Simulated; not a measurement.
# LuLi3Mn8O16, a composed functional: a self-consistent calculation at fixed positions

Program: an electronic-structure code (development build), plane waves with its own PAW datasets. The cell is a crystal's, with a point defect. It was generated, and needn't be a real material.

## Input

Lengths are in Å, energies in eV and positions fractional. Keys for the starting density, mixing and convergence are left out.

```yaml
crystal:
  lattice:
    - [-4.192779, 8.459811, 4.281151]
    - [4.190561, 0.017255, 4.244424]
    - [4.200735, 4.230343, 0.00708]
  atoms:
    - { symbol: Lu, position: [0.061671, 0.187859, 0.111381] }
    - { symbol: Li, position: [0.568377, 0.691322, 0.122571] }
    - { symbol: Li, position: [0.44092, 0.313087, 0.872246] }
    - { symbol: Li, position: [0.93406, 0.816183, 0.869607] }
    - { symbol: Mn, position: [0.250242, 0.747194, 0.506305] }
    - { symbol: Mn, position: [0.752668, 0.253537, 0.505992] }
    - { symbol: Mn, position: [0.99585, 0.501741, 0.501107] }
    - { symbol: Mn, position: [0.498065, 0.994335, 0.507998] }
    - { symbol: Mn, position: [0.250662, 0.751719, 0.998656] }
    - { symbol: Mn, position: [0.744274, 0.236836, 0.011554] }
    - { symbol: Mn, position: [0.254949, 0.250947, 0.491986] }
    - { symbol: Mn, position: [0.754468, 0.755267, 0.491319] }
    - { symbol: O, position: [0.128383, 0.399795, 0.267228] }
    - { symbol: O, position: [0.638547, 0.880701, 0.271145] }
    - { symbol: O, position: [0.151144, 0.902216, 0.711903] }
    - { symbol: O, position: [0.643411, 0.389527, 0.735584] }
    - { symbol: O, position: [0.12568, 0.386959, 0.703964] }
    - { symbol: O, position: [0.627023, 0.892112, 0.717281] }
    - { symbol: O, position: [0.369684, 0.66656, 0.732765] }
    - { symbol: O, position: [0.877607, 0.160612, 0.735149] }
    - { symbol: O, position: [0.353111, 0.623788, 0.272726] }
    - { symbol: O, position: [0.85733, 0.127055, 0.246936] }
    - { symbol: O, position: [0.370071, 0.114287, 0.733834] }
    - { symbol: O, position: [0.863507, 0.607182, 0.734611] }
    - { symbol: O, position: [0.126251, 0.850077, 0.268634] }
    - { symbol: O, position: [0.638236, 0.353279, 0.262699] }
    - { symbol: O, position: [0.369838, 0.106985, 0.296087] }
    - { symbol: O, position: [0.87691, 0.605368, 0.275579] }
kpoints:
  mp_grid: { grid: [2, 4, 4], shift: [0.5, 0.0, 0.5] }
magnetization:
  spin_polarized: false
scf:
  occupations: { method: fermi_dirac }
  lower_state_search: "off"
hamiltonian:
  pseudopotentials: { kind: paw }
  xc:
    exchange: { pbe: { weight: 1.0, kappa: 0.533, mu: 0.2126 } }
    correlation: lda
basis:
  ecutwfc: 420
```

## Result

- Free energy: -55946.8447 eV per cell, -1998.1016 eV per atom (its zero depends on the PAW datasets)
- Energy extrapolated to zero smearing: -55945.9575 eV per cell
- Valence electrons: 250
- k-points at the start of the run: 16
- Spin: not polarised

Electrons near each atom are the smooth valence density's integral over a sphere (radii in Å: Lu 1.40, Li 1.40, Mn 1.40, O 0.95). The spheres may overlap, only waves up to 11 Å⁻¹ are summed, and the values aren't ionic charges.

| Atom | Electrons |
|---|---|
| Lu 1 | 23.63 |
| Li 2 | 3.29 |
| Li 3 | 3.23 |
| Li 4 | 3.31 |
| Mn 5 | 15.14 |
| Mn 6 | 14.91 |
| Mn 7 | 15.31 |
| Mn 8 | 15.03 |
| Mn 9 | 14.91 |
| Mn 10 | 15.04 |
| Mn 11 | 15.28 |
| Mn 12 | 15.12 |
| O 13 | 5.76 |
| O 14 | 5.68 |
| O 15 | 5.69 |
| O 16 | 5.64 |
| O 17 | 5.82 |
| O 18 | 5.63 |
| O 19 | 5.68 |
| O 20 | 5.67 |
| O 21 | 5.66 |
| O 22 | 5.81 |
| O 23 | 5.65 |
| O 24 | 5.67 |
| O 25 | 5.80 |
| O 26 | 5.63 |
| O 27 | 5.68 |
| O 28 | 5.66 |

Long-wave Fourier components of the smooth valence density, as its integral over the cell times exp(-iG·r), in electrons:

| h k l | d, Å | Re | Im |
|---|---|---|---|
| 1 0 0 | 9.776 | 19.7 | -7.40 |
| 0 1 0 | 5.104 | 8.04 | -16.9 |
| 1 0 1 | 5.092 | 9.84 | -16.3 |
| 0 1 1 | 5.072 | -4.51 | -17.6 |
| 2 0 0 | 4.888 | -40.2 | -10.9 |
| 1 1 1 | 4.886 | 43.4 | -12.7 |
| 0 0 1 | 4.875 | -41.6 | -12.4 |
| 1 -1 0 | 4.860 | -39.9 | 13.3 |
| 1 1 0 | 4.250 | -0.50 | -19.7 |
| 2 0 1 | 4.226 | 1.67 | -17.6 |
| 1 -1 -1 | 4.196 | 1.82 | 20.3 |
| 2 1 1 | 3.898 | -15.3 | -8.26 |
| 1 0 -1 | 3.878 | 14.7 | 8.97 |
| 2 -1 0 | 3.857 | 15.1 | 7.29 |

This state isn't known to be the ground state.
